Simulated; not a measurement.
# Mn2As2Zn, r2SCAN with spin-orbit coupling: a self-consistent calculation at fixed positions

Program: an electronic-structure code (development build), plane waves with its own PAW datasets. The cell matches entry 1536588 of the Crystallography Open Database, at 1.003 times its volume per atom.

## Input

Lengths are in Å, energies in eV and positions fractional. Keys for the starting density, mixing and convergence are left out.

```yaml
crystal:
  lattice:
    - [4.102537, 0.0, 0.0]
    - [-2.051269, 3.552903, 0.0]
    - [0.0, 0.0, 6.577671]
  atoms:
    - { symbol: Mn, position: [0.3333, 0.6667, 0.36944], spin: 4.5, spin_axis: [0.0, 0.0, 1.0] }
    - { symbol: Mn, position: [0.6667, 0.3333, 0.63056], spin: -4.5, spin_axis: [0.0, 0.0, 1.0] }
    - { symbol: As, position: [0.3333, 0.6667, 0.76793] }
    - { symbol: As, position: [0.6667, 0.3333, 0.23207] }
    - { symbol: Zn, position: [0.0, 0.0, 0.0] }
kpoints:
  mp_grid: { grid: [5, 5, 3], shift: [0.0, 0.0, 0.5] }
magnetization:
  noncollinear: true
  spin_orbit: true
scf:
  occupations: { method: fermi_dirac }
hamiltonian:
  pseudopotentials: { kind: paw_fr }
  xc: r2scan
basis:
  ecutwfc: 500
```

## Result

- Free energy: -20853.3879 eV per cell, -4170.6776 eV per atom (its zero depends on the PAW datasets)
- Energy extrapolated to zero smearing: -20853.3642 eV per cell
- Valence electrons: 72
- k-points at the start of the run: 40
- Spin: spinor wavefunctions
- Total spin moment of the cell: about (0.0, 0.0, 0.0) μB

Electrons near each atom are the smooth valence density's integral over a sphere (radii in Å: Mn 1.40, As 1.40, Zn 1.40). The spheres may overlap, only waves up to 11 Å⁻¹ are summed, and the values aren't ionic charges. The spin moments are the program's own, under a smooth weight round each atom that overlaps its neighbours', so an atom can show some of a neighbour's spin and they needn't add up to the total.

| Atom | Electrons | Spin moment (x, y, z), μB |
|---|---|---|
| Mn 1 | 14.15 | 0.00, 0.00, 3.83 |
| Mn 2 | 14.15 | 0.00, 0.00, -3.83 |
| As 3 | 14.26 | 0.00, 0.00, -0.05 |
| As 4 | 14.26 | 0.00, 0.00, 0.05 |
| Zn 5 | 10.92 | 0.00, 0.00, 0.00 |

Long-wave Fourier components of the smooth valence density, as its integral over the cell times exp(-iG·r), in electrons:

| h k l | d, Å | Re | Im |
|---|---|---|---|
| 0 0 1 | 6.578 | -4.64 | 0.00 |
| 0 1 0 | 3.553 | -13.4 | 0.00 |
| 1 0 0 | 3.553 | -13.4 | 0.00 |
| 1 -1 0 | 3.553 | -13.4 | 0.00 |
| 0 0 2 | 3.289 | -13.5 | 0.00 |
| 0 1 1 | 3.126 | 10.1 | 0.00 |
| 0 1 -1 | 3.126 | 19.1 | 0.00 |
| 1 0 1 | 3.126 | 19.1 | 0.00 |
| 1 0 -1 | 3.126 | 10.1 | 0.00 |
| 1 -1 1 | 3.126 | 10.2 | 0.00 |
| 1 -1 -1 | 3.126 | 19.1 | 0.00 |
| 0 1 2 | 2.413 | -2.36 | 0.00 |
| 0 1 -2 | 2.413 | 34.9 | 0.00 |
| 1 0 2 | 2.413 | 34.9 | 0.00 |

This state isn't known to be the ground state.
